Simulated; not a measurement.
# Cd6Pr2P6As, a composed functional: a self-consistent calculation at fixed positions

Program: an electronic-structure code (development build), plane waves with its own PAW datasets. The cell is a crystal's, with a point defect. It was generated, and needn't be a real material.

## Input

Lengths are in Å, energies in eV and positions fractional. Keys for the starting density, mixing and convergence are left out.

```yaml
crystal:
  lattice:
    - [4.336193, 0.149787, 0.126176]
    - [-2.038377, 3.675628, 0.010039]
    - [0.618219, 0.413726, 21.788117]
  atoms:
    - { symbol: Cd, position: [0.329323, 0.665535, 0.128596] }
    - { symbol: Cd, position: [0.648748, 0.312451, 0.627691] }
    - { symbol: Cd, position: [0.303987, 0.648657, 0.374951] }
    - { symbol: Cd, position: [0.645721, 0.310204, 0.870897] }
    - { symbol: Pr, position: [0.993597, 0.989308, 0.002233] }
    - { symbol: Pr, position: [0.994113, 0.98291, 0.508308] }
    - { symbol: P, position: [0.309334, 0.665014, 0.578643] }
    - { symbol: P, position: [0.659034, 0.338393, 0.082042] }
    - { symbol: P, position: [0.328481, 0.654386, 0.924047] }
    - { symbol: P, position: [0.649339, 0.321313, 0.421375] }
    - { symbol: Cd, position: [0.352272, 0.679653, 0.753103] }
    - { symbol: Cd, position: [0.675288, 0.346968, 0.24721] }
    - { symbol: P, position: [0.328582, 0.664044, 0.249103] }
    - { symbol: P, position: [0.657489, 0.333473, 0.750158] }
    - { symbol: As, position: [0.986184, 0.976253, 0.317425] }
kpoints:
  mp_grid: { grid: [5, 5, 1], shift: [0.5, 0.5, 0.0] }
magnetization:
  spin_polarized: false
scf:
  occupations: { method: fermi_dirac }
  lower_state_search: standard
hamiltonian:
  pseudopotentials: { kind: paw }
  xc: { exchange: r2scan, correlation: pbe }
basis:
  ecutwfc: 500
```

## Result

- Free energy: -72924.6406 eV per cell, -4861.6427 eV per atom (its zero depends on the PAW datasets)
- Energy extrapolated to zero smearing: -72924.2966 eV per cell
- Valence electrons: 191
- k-points at the start of the run: 13
- Spin: not polarised

Electrons near each atom are the smooth valence density's integral over a sphere (radii in Å: Cd 1.40, Pr 1.40, P 1.39, As 1.40). The spheres may overlap, only waves up to 11 Å⁻¹ are summed, and the values aren't ionic charges.

| Atom | Electrons |
|---|---|
| Cd 1 | 18.71 |
| Cd 2 | 18.66 |
| Cd 3 | 18.79 |
| Cd 4 | 18.64 |
| Pr 5 | 10.31 |
| Pr 6 | 10.35 |
| P 7 | 4.56 |
| P 8 | 4.52 |
| P 9 | 4.50 |
| P 10 | 4.44 |
| Cd 11 | 18.84 |
| Cd 12 | 18.89 |
| P 13 | 4.66 |
| P 14 | 4.69 |
| As 15 | 13.99 |

Long-wave Fourier components of the smooth valence density, as its integral over the cell times exp(-iG·r), in electrons:

| h k l | d, Å | Re | Im |
|---|---|---|---|
| 0 0 1 | 21.750 | -5.78 | -13.0 |
| 0 0 2 | 10.875 | -25.8 | 9.11 |
| 0 0 3 | 7.250 | 9.98 | 4.40 |
| 0 0 4 | 5.438 | -15.7 | -14.4 |
| 0 0 5 | 4.350 | -5.14 | 7.48 |
| 1 0 0 | 3.858 | -29.4 | -1.08 |
| 1 0 1 | 3.844 | -17.7 | -16.1 |
| 1 0 -1 | 3.755 | 4.22 | 17.0 |
| 0 1 0 | 3.742 | -26.0 | 1.18 |
| 1 0 2 | 3.716 | 25.1 | 6.81 |
| 0 1 1 | 3.710 | 9.91 | -4.56 |
| 0 1 -1 | 3.666 | -17.9 | 3.71 |
| 1 -1 0 | 3.639 | -28.1 | -2.24 |
| 0 0 6 | 3.625 | -16.2 | 4.15 |

This state isn't known to be the ground state.
